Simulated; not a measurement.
# Si4Dy2, PBE: a self-consistent calculation at fixed positions

Program: an electronic-structure code (development build), plane waves with its own PAW datasets. The cell is a known structure type with other elements put in, then strained and with its atoms displaced. It was generated, and needn't be a real material.

## Input

Lengths are in Å, energies in eV and positions fractional. Keys for the starting density, mixing and convergence are left out.

```yaml
crystal:
  lattice:
    - [-0.006698, 3.961947, -0.02869]
    - [3.991839, -0.006698, 0.009187]
    - [1.977419, 2.024941, -6.596045]
  atoms:
    - { symbol: Si, position: [0.387481, 0.48058, 0.208899] }
    - { symbol: Si, position: [0.1618, 0.628416, 0.676521] }
    - { symbol: Si, position: [0.323552, 0.814578, 0.321846] }
    - { symbol: Si, position: [0.63521, 0.523613, 0.840509] }
    - { symbol: Dy, position: [0.949466, 0.985922, 0.994408] }
    - { symbol: Dy, position: [0.751103, 0.342202, 0.46059] }
kpoints:
  mp_grid: { grid: [5, 5, 3], shift: [0.0, 0.5, 0.5] }
magnetization:
  spin_polarized: false
scf:
  occupations: { method: fermi_dirac }
  lower_state_search: "off"
hamiltonian:
  pseudopotentials: { kind: paw }
  xc: pbe
basis:
  ecutwfc: 420
```

## Result

- Free energy: -23744.8201 eV per cell, -3957.4700 eV per atom (its zero depends on the PAW datasets)
- Energy extrapolated to zero smearing: -23744.1526 eV per cell
- Valence electrons: 56
- k-points at the start of the run: 38
- Spin: not polarised

Electrons near each atom are the smooth valence density's integral over a sphere (radii in Å: Si 1.40, Dy 1.40). The spheres may overlap, only waves up to 11 Å⁻¹ are summed, and the values aren't ionic charges.

| Atom | Electrons |
|---|---|
| Si 1 | 4.37 |
| Si 2 | 3.83 |
| Si 3 | 4.35 |
| Si 4 | 3.80 |
| Dy 5 | 18.12 |
| Dy 6 | 18.22 |

Long-wave Fourier components of the smooth valence density, as the integral over the cell of the density times exp(-iG·r), in electrons:

| h k l | d, Å | Re | Im |
|---|---|---|---|
| 0 0 1 | 6.586 | 0.26 | -4.20 |
| 0 1 0 | 3.825 | 2.22 | -7.85 |
| 0 1 1 | 3.815 | 18.3 | 13.0 |
| 1 0 1 | 3.809 | 13.7 | -5.26 |
| 1 0 0 | 3.779 | 11.6 | 16.3 |
| 0 0 2 | 3.293 | 21.7 | 8.04 |
| 1 0 2 | 2.963 | 5.63 | 16.2 |
| 0 1 -1 | 2.960 | 21.1 | 9.22 |
| 0 1 2 | 2.947 | 12.6 | -11.1 |
| 1 0 -1 | 2.920 | 9.60 | -8.60 |
| 1 -1 0 | 2.817 | 1.19 | -3.57 |
| 1 1 1 | 2.807 | -0.56 | 8.17 |
| 1 -1 1 | 2.602 | 20.4 | 10.9 |
| 1 1 2 | 2.589 | 21.8 | 4.23 |

This state isn't known to be the ground state. Spin polarisation was switched off, and a magnetic state may lie much lower.
